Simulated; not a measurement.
# K2H8Al2, r2SCAN: a self-consistent calculation at fixed positions

Program: an electronic-structure code (development build), plane waves with its own PAW datasets. The cell is disordered. It was generated, and needn't be a real material.

## Input

Lengths are in Å, energies in eV and positions fractional. Keys for the starting density, mixing and convergence are left out.

```yaml
crystal:
  lattice:
    - [6.045681, -0.077113, 0.012705]
    - [0.258045, 5.052229, 0.657857]
    - [-0.296149, -1.041394, 6.618427]
  atoms:
    - { symbol: K, position: [0.318383, 0.514598, 0.635807] }
    - { symbol: K, position: [0.463783, 0.02686, 0.092892] }
    - { symbol: H, position: [0.510181, 0.529668, 0.262508] }
    - { symbol: H, position: [0.672815, 0.511349, 0.087384] }
    - { symbol: H, position: [0.133272, 0.543425, 0.24273] }
    - { symbol: H, position: [0.8455, 0.987913, 0.865155] }
    - { symbol: H, position: [0.301663, 0.531583, 0.0763] }
    - { symbol: H, position: [0.000322, 0.911836, 0.045353] }
    - { symbol: H, position: [0.819762, 0.692256, 0.970361] }
    - { symbol: H, position: [0.066221, 0.616397, 0.012554] }
    - { symbol: Al, position: [0.826744, 0.674031, 0.388918] }
    - { symbol: Al, position: [0.824452, 0.182673, 0.577186] }
kpoints:
  mp_grid: { grid: [3, 4, 3], shift: [0.5, 0.5, 0.5] }
magnetization:
  spin_polarized: false
scf:
  occupations: { method: fermi_dirac }
  lower_state_search: "off"
hamiltonian:
  pseudopotentials: { kind: paw }
  xc: r2scan
basis:
  ecutwfc: 500
```

## Result

- Free energy: -4284.3844 eV per cell, -357.0320 eV per atom (its zero depends on the PAW datasets)
- Energy extrapolated to zero smearing: -4284.3375 eV per cell
- Valence electrons: 32
- k-points at the start of the run: 18
- Spin: not polarised

Electrons near each atom are the smooth valence density's integral over a sphere (radii in Å: K 1.40, H 0.66, Al 1.40). The spheres may overlap, only waves up to 11 Å⁻¹ are summed, and the values aren't ionic charges.

| Atom | Electrons |
|---|---|
| K 1 | 7.82 |
| K 2 | 7.82 |
| H 3 | 0.55 |
| H 4 | 0.51 |
| H 5 | 0.53 |
| H 6 | 0.54 |
| H 7 | 0.53 |
| H 8 | 0.51 |
| H 9 | 0.49 |
| H 10 | 0.48 |
| Al 11 | 1.72 |
| Al 12 | 1.71 |

Long-wave Fourier components of the smooth valence density, as the integral over the cell of the density times exp(-iG·r), in electrons:

| h k l | d, Å | Re | Im |
|---|---|---|---|
| 0 0 1 | 6.699 | 2.79 | -1.18 |
| 1 0 0 | 6.037 | -6.80 | -4.25 |
| 0 1 0 | 5.096 | -3.06 | 2.01 |
| 1 0 -1 | 4.574 | -5.42 | -0.81 |
| 1 0 1 | 4.400 | -0.39 | 3.46 |
| 0 1 -1 | 4.110 | 7.79 | 5.49 |
| 0 1 1 | 4.003 | 8.73 | -4.09 |
| 1 1 0 | 3.967 | -1.86 | 7.33 |
| 1 -1 0 | 3.825 | -2.03 | 3.60 |
| 1 1 -1 | 3.486 | -2.45 | -7.38 |
| 0 0 2 | 3.349 | 3.22 | -10.8 |
| 1 1 1 | 3.345 | -9.70 | 3.13 |
| 1 -1 -1 | 3.328 | 1.33 | -9.47 |
| 1 -1 1 | 3.315 | -9.90 | -2.03 |

This state isn't known to be the ground state.
